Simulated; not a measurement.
# As6, PBE: a self-consistent calculation at fixed positions

Program: an electronic-structure code (development build), plane waves with its own PAW datasets. The cell is a known structure type with other elements put in, then strained and with its atoms displaced. It was generated, and needn't be a real material.

## Input

Lengths are in Å, energies in eV and positions fractional. Keys for the starting density, mixing and convergence are left out.

```yaml
crystal:
  lattice:
    - [4.906609, 0.020696, 0.010599]
    - [-2.435381, 4.241415, -0.003815]
    - [0.013269, 0.002146, 6.143458]
  atoms:
    - { symbol: As, position: [0.331665, 0.62792, 0.274491] }
    - { symbol: As, position: [0.700257, 0.385785, 0.759124] }
    - { symbol: As, position: [0.327807, 0.645882, 0.750081] }
    - { symbol: As, position: [0.646849, 0.32115, 0.240022] }
    - { symbol: As, position: [0.008328, 0.020874, 0.004979] }
    - { symbol: As, position: [0.017189, 0.993555, 0.501425] }
kpoints:
  mp_grid: { grid: [4, 4, 3], shift: [0.0, 0.5, 0.5] }
magnetization:
  spin_polarized: false
scf:
  occupations: { method: fermi_dirac }
  lower_state_search: "off"
hamiltonian:
  pseudopotentials: { kind: paw }
  xc: pbe
basis:
  ecutwfc: 420
```

## Result

- Free energy: -29133.6575 eV per cell, -4855.6096 eV per atom (its zero depends on the PAW datasets)
- Energy extrapolated to zero smearing: -29133.5720 eV per cell
- Valence electrons: 90
- k-points at the start of the run: 24
- Spin: not polarised

Electrons near each atom are the smooth valence density's integral over a sphere (radii in Å: As 1.40). The spheres may overlap, only waves up to 11 Å⁻¹ are summed, and the values aren't ionic charges.

| Atom | Electrons |
|---|---|
| As 1 | 13.72 |
| As 2 | 13.74 |
| As 3 | 13.74 |
| As 4 | 13.73 |
| As 5 | 13.67 |
| As 6 | 13.67 |

Long-wave Fourier components of the smooth valence density, as its integral over the cell times exp(-iG·r), in electrons:

| h k l | d, Å | Re | Im |
|---|---|---|---|
| 0 0 1 | 6.143 | -0.44 | -0.14 |
| 1 0 0 | 4.265 | 1.45 | -1.98 |
| 0 1 0 | 4.252 | -5.92 | -1.63 |
| 1 -1 0 | 4.234 | 5.15 | -0.11 |
| 1 0 1 | 3.510 | -1.20 | 6.36 |
| 0 1 1 | 3.497 | -3.31 | -7.00 |
| 1 0 -1 | 3.497 | 1.71 | 0.06 |
| 0 1 -1 | 3.495 | 3.91 | -1.20 |
| 1 -1 1 | 3.492 | 0.77 | -1.30 |
| 1 -1 -1 | 3.481 | -0.78 | 0.68 |
| 0 0 2 | 3.072 | -19.6 | 2.15 |
| 1 0 2 | 2.498 | 35.6 | -3.24 |
| 0 1 2 | 2.491 | 36.3 | -3.01 |
| 1 -1 2 | 2.490 | 28.0 | -2.19 |

This state isn't known to be the ground state.
